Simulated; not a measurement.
# Au2F12Y, r2SCAN: a self-consistent calculation at fixed positions

Program: an electronic-structure code (development build), plane waves with its own PAW datasets. The cell is a known structure type with other elements put in, at an estimated volume. It was generated, and needn't be a real material.

## Input

Lengths are in Å, energies in eV and positions fractional. Keys for the starting density, mixing and convergence are left out.

```yaml
crystal:
  lattice:
    - [4.990204, 0.0, 0.0]
    - [0.0, 4.990204, 0.0]
    - [0.0, 0.0, 8.379645]
  atoms:
    - { symbol: Au, position: [0.0, 0.5, 0.278] }
    - { symbol: Au, position: [0.5, 0.0, 0.722] }
    - { symbol: F, position: [0.262, 0.762, 0.278] }
    - { symbol: F, position: [0.762, 0.738, 0.722] }
    - { symbol: F, position: [0.738, 0.238, 0.278] }
    - { symbol: F, position: [0.238, 0.262, 0.722] }
    - { symbol: F, position: [0.0, 0.5, 0.057] }
    - { symbol: F, position: [0.5, 0.0, 0.943] }
    - { symbol: F, position: [0.0, 0.5, 0.499] }
    - { symbol: F, position: [0.5, 0.0, 0.501] }
    - { symbol: "Y", position: [0.0, 0.0, 0.0] }
    - { symbol: F, position: [0.262, 0.238, 0.278] }
    - { symbol: F, position: [0.238, 0.738, 0.722] }
    - { symbol: F, position: [0.738, 0.762, 0.278] }
    - { symbol: F, position: [0.762, 0.262, 0.722] }
kpoints:
  mp_grid: { grid: [4, 4, 2], shift: [0.0, 0.0, 0.0] }
magnetization:
  spin_polarized: false
scf:
  occupations: { method: fermi_dirac }
  lower_state_search: "off"
hamiltonian:
  pseudopotentials: { kind: paw }
  xc: r2scan
basis:
  ecutwfc: 500
```

## Result

- Free energy: -39889.8249 eV per cell, -2659.3217 eV per atom (its zero depends on the PAW datasets)
- Energy extrapolated to zero smearing: -39889.7416 eV per cell
- Valence electrons: 133
- k-points at the start of the run: 12
- Spin: not polarised

Electrons near each atom are the smooth valence density's integral over a sphere (radii in Å: Au 1.40, F 0.96, Y 1.40). The spheres may overlap, only waves up to 11 Å⁻¹ are summed, and the values aren't ionic charges.

| Atom | Electrons |
|---|---|
| Au 1 | 19.50 |
| Au 2 | 19.50 |
| F 3 | 6.75 |
| F 4 | 6.75 |
| F 5 | 6.75 |
| F 6 | 6.75 |
| F 7 | 6.83 |
| F 8 | 6.83 |
| F 9 | 6.72 |
| F 10 | 6.72 |
| Y 11 | 8.34 |
| F 12 | 6.75 |
| F 13 | 6.75 |
| F 14 | 6.75 |
| F 15 | 6.75 |

Long-wave Fourier components of the smooth valence density, as its integral over the cell times exp(-iG·r), in electrons:

| h k l | d, Å | Re | Im |
|---|---|---|---|
| 0 0 1 | 8.380 | -7.49 | 0.00 |
| 0 1 0 | 4.990 | 7.50 | 0.00 |
| 1 0 0 | 4.990 | 7.50 | 0.00 |
| 0 1 1 | 4.287 | 6.81 | 28.9 |
| 0 1 -1 | 4.287 | 6.81 | -28.9 |
| 1 0 1 | 4.287 | 6.81 | -28.9 |
| 1 0 -1 | 4.287 | 6.81 | 28.9 |
| 0 0 2 | 4.190 | -44.7 | 0.00 |
| 1 1 0 | 3.529 | -43.3 | 0.00 |
| 1 -1 0 | 3.529 | -43.3 | 0.00 |
| 1 1 1 | 3.252 | 10.4 | 0.00 |
| 1 1 -1 | 3.252 | 10.4 | 0.00 |
| 1 -1 1 | 3.252 | 10.4 | 0.00 |
| 1 -1 -1 | 3.252 | 10.4 | 0.00 |

This state isn't known to be the ground state.
